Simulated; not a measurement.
# La3Os2O10, PBE: a self-consistent calculation at fixed positions

Program: an electronic-structure code (development build), plane waves with its own PAW datasets. The cell is a slab in vacuum. It was generated, and needn't be a real material.

## Input

Lengths are in Å, energies in eV and positions fractional. Keys for the starting density, mixing and convergence are left out.

```yaml
crystal:
  lattice:
    - [6.92849, 0.0, 0.0]
    - [1.715753, -5.198776, 0.0]
    - [0.0, 0.0, 17.496735]
  atoms:
    - { symbol: La, position: [0.13758, 0.470307, 0.15256] }
    - { symbol: La, position: [0.575083, 0.729302, 0.079065] }
    - { symbol: La, position: [0.69089, 0.184057, 0.233208] }
    - { symbol: Os, position: [0.869, 0.105315, 0.04458] }
    - { symbol: Os, position: [0.403432, 0.815966, 0.26351] }
    - { symbol: O, position: [0.111891, 0.795139, 0.262211] }
    - { symbol: O, position: [0.133295, 0.125112, 0.038715] }
    - { symbol: O, position: [0.874013, 0.91991, 0.12609] }
    - { symbol: O, position: [0.227512, 0.640739, 0.036945] }
    - { symbol: O, position: [0.384911, 0.064863, 0.182787] }
    - { symbol: O, position: [0.015851, 0.327539, 0.26928] }
    - { symbol: O, position: [0.832222, 0.362859, 0.120053] }
    - { symbol: O, position: [0.439843, 0.572017, 0.183313] }
    - { symbol: O, position: [0.575153, 0.171296, 0.052987] }
    - { symbol: O, position: [0.682341, 0.784087, 0.252542] }
kpoints:
  mp_grid: { grid: [3, 4, 1], shift: [0.0, 0.0, 0.0] }
magnetization:
  spin_polarized: false
scf:
  occupations: { method: fermi_dirac }
  lower_state_search: "off"
hamiltonian:
  pseudopotentials: { kind: paw }
  xc: pbe
basis:
  ecutwfc: 420
```

## Result

- Free energy: -47189.0549 eV per cell, -3145.9370 eV per atom (its zero depends on the PAW datasets)
- Energy extrapolated to zero smearing: -47188.8057 eV per cell
- Valence electrons: 125
- k-points at the start of the run: 7
- Spin: not polarised

Electrons near each atom are the smooth valence density's integral over a sphere (radii in Å: La 1.40, Os 1.40, O 0.95). The spheres may overlap, only waves up to 11 Å⁻¹ are summed, and the values aren't ionic charges.

| Atom | Electrons |
|---|---|
| La 1 | 8.27 |
| La 2 | 8.21 |
| La 3 | 8.25 |
| Os 4 | 15.71 |
| Os 5 | 15.18 |
| O 6 | 5.46 |
| O 7 | 5.54 |
| O 8 | 5.82 |
| O 9 | 5.42 |
| O 10 | 5.68 |
| O 11 | 5.40 |
| O 12 | 5.78 |
| O 13 | 5.78 |
| O 14 | 5.59 |
| O 15 | 5.67 |

Long-wave Fourier components of the smooth valence density, as its integral over the cell times exp(-iG·r), in electrons:

| h k l | d, Å | Re | Im |
|---|---|---|---|
| 0 0 1 | 17.497 | 59.6 | -86.0 |
| 0 0 2 | 8.748 | -19.2 | -51.1 |
| 1 0 0 | 6.579 | -2.23 | 3.86 |
| 1 0 1 | 6.158 | 5.27 | 14.7 |
| 1 0 -1 | 6.158 | 5.88 | 0.32 |
| 0 0 3 | 5.832 | -0.63 | 0.04 |
| 1 0 2 | 5.258 | 21.5 | 7.02 |
| 1 0 -2 | 5.258 | 6.63 | 9.74 |
| 0 1 0 | 5.199 | 14.1 | 3.03 |
| 0 1 1 | 4.983 | 16.8 | -15.2 |
| 0 1 -1 | 4.983 | -0.35 | -2.40 |
| 1 1 0 | 4.893 | 14.6 | -7.92 |
| 1 1 1 | 4.712 | 3.40 | -0.64 |
| 1 1 -1 | 4.712 | 21.8 | 8.06 |

This state isn't known to be the ground state.
